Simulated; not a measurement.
# IrSe, LDA with spin-orbit coupling: a self-consistent calculation at fixed positions

Program: an electronic-structure code (development build), plane waves with its own PAW datasets. The cell is a known structure type with other elements put in, then strained and with its atoms displaced. It was generated, and needn't be a real material.

## Input

Lengths are in Å, energies in eV and positions fractional. Keys for the starting density, mixing and convergence are left out.

```yaml
crystal:
  lattice:
    - [3.25965, 0.024, -0.018605]
    - [0.024, 3.282288, -0.008569]
    - [-0.018605, -0.008569, 3.32738]
  atoms:
    - { symbol: Ir, position: [0.507544, 0.501137, 0.486189], spin: 1, spin_axis: [-0.00559, -0.00258, 0.99998] }
    - { symbol: Se, position: [0.992146, 0.016479, 0.002958] }
kpoints:
  mp_grid: { grid: [6, 6, 5], shift: [0.5, 0.5, 0.0] }
magnetization:
  noncollinear: true
  spin_orbit: true
scf:
  occupations: { method: fermi_dirac }
hamiltonian:
  pseudopotentials: { kind: paw_fr }
  xc: lda
basis:
  ecutwfc: 420
```

## Result

- Free energy: -17076.0114 eV per cell, -8538.0057 eV per atom (its zero depends on the PAW datasets)
- Energy extrapolated to zero smearing: -17075.9690 eV per cell
- Valence electrons: 33
- k-points at the start of the run: 180
- Spin: spinor wavefunctions, with every site's spin moment under 0.01 μB

Electrons near each atom are the smooth valence density's integral over a sphere (radii in Å: Ir 1.40, Se 1.40). The spheres may overlap, only waves up to 11 Å⁻¹ are summed, and the values aren't ionic charges.

| Atom | Electrons |
|---|---|
| Ir 1 | 15.63 |
| Se 2 | 14.87 |

Long-wave Fourier components of the smooth valence density, as its integral over the cell times exp(-iG·r), in electrons:

| h k l | d, Å | Re | Im |
|---|---|---|---|
| 0 0 1 | 3.327 | 0.63 | -1.16 |
| 0 1 0 | 3.282 | 0.56 | -1.11 |
| 1 0 0 | 3.259 | 0.64 | 1.07 |
| 0 1 -1 | 2.342 | 16.3 | -1.45 |
| 1 0 -1 | 2.341 | 16.2 | -0.39 |
| 0 1 1 | 2.331 | 16.2 | -0.49 |
| 1 1 0 | 2.330 | 16.2 | -0.88 |
| 1 0 1 | 2.315 | 16.1 | 0.56 |
| 1 -1 0 | 2.296 | 15.9 | 1.04 |
| 1 1 -1 | 1.919 | 2.26 | 0.47 |
| 1 1 1 | 1.898 | 2.23 | -0.70 |
| 1 -1 -1 | 1.894 | 2.18 | 1.90 |
| 1 -1 1 | 1.886 | 2.20 | 0.74 |
| 0 0 2 | 1.664 | 10.2 | 0.43 |

This state isn't known to be the ground state.
